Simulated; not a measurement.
# AlPd2Si2, PBE: a self-consistent calculation at fixed positions

Program: an electronic-structure code (development build), plane waves with its own PAW datasets. The cell is a known structure type with other elements put in, then strained and with its atoms displaced. It was generated, and needn't be a real material.

## Input

Lengths are in Å, energies in eV and positions fractional. Keys for the starting density, mixing and convergence are left out.

```yaml
crystal:
  lattice:
    - [0.106785, 3.885765, 0.009625]
    - [3.896059, 0.106785, -0.035701]
    - [2.044012, 1.984793, -4.460665]
  atoms:
    - { symbol: Al, position: [0.977853, 0.024071, 0.980561] }
    - { symbol: Pd, position: [0.735944, 0.238691, 0.497927] }
    - { symbol: Pd, position: [0.250852, 0.723497, 0.538575] }
    - { symbol: Si, position: [0.38867, 0.390717, 0.251493] }
    - { symbol: Si, position: [0.570875, 0.612401, 0.786574] }
kpoints:
  mp_grid: { grid: [5, 5, 4], shift: [0.5, 0.0, 0.0] }
magnetization:
  spin_polarized: false
scf:
  occupations: { method: fermi_dirac, width: 0.026 }
  lower_state_search: "off"
hamiltonian:
  pseudopotentials: { kind: paw }
  xc: pbe
basis:
  ecutwfc: 420
```

## Result

- Free energy: -15753.6850 eV per cell, -3150.7370 eV per atom (its zero depends on the PAW datasets)
- Energy extrapolated to zero smearing: -15753.6817 eV per cell
- Valence electrons: 47
- k-points at the start of the run: 51
- Spin: not polarised

Electrons near each atom are the smooth valence density's integral over a sphere (radii in Å: Al 1.40, Pd 1.40, Si 1.40). The spheres may overlap, only waves up to 11 Å⁻¹ are summed, and the values aren't ionic charges.

| Atom | Electrons |
|---|---|
| Al 1 | 2.01 |
| Pd 2 | 18.06 |
| Pd 3 | 18.11 |
| Si 4 | 4.58 |
| Si 5 | 4.75 |

Long-wave Fourier components of the smooth valence density, as its integral over the cell times exp(-iG·r), in electrons:

| h k l | d, Å | Re | Im |
|---|---|---|---|
| 0 0 1 | 4.447 | -26.8 | 3.42 |
| 0 1 1 | 3.590 | -3.68 | 0.28 |
| 1 0 0 | 3.565 | -3.18 | -0.28 |
| 1 0 1 | 3.550 | 3.30 | -0.12 |
| 0 1 0 | 3.540 | -2.96 | -0.26 |
| 1 1 1 | 2.827 | -19.8 | -0.97 |
| 1 -1 0 | 2.675 | -19.2 | 1.94 |
| 1 1 2 | 2.396 | 18.1 | -1.23 |
| 0 1 2 | 2.380 | 4.29 | -0.53 |
| 1 1 0 | 2.375 | 18.7 | 3.01 |
| 1 0 -1 | 2.363 | -1.19 | -0.17 |
| 1 0 2 | 2.349 | -4.95 | 1.02 |
| 0 1 -1 | 2.337 | 3.44 | 0.76 |
| 1 -1 -1 | 2.310 | 18.2 | 0.71 |

This state isn't known to be the ground state.
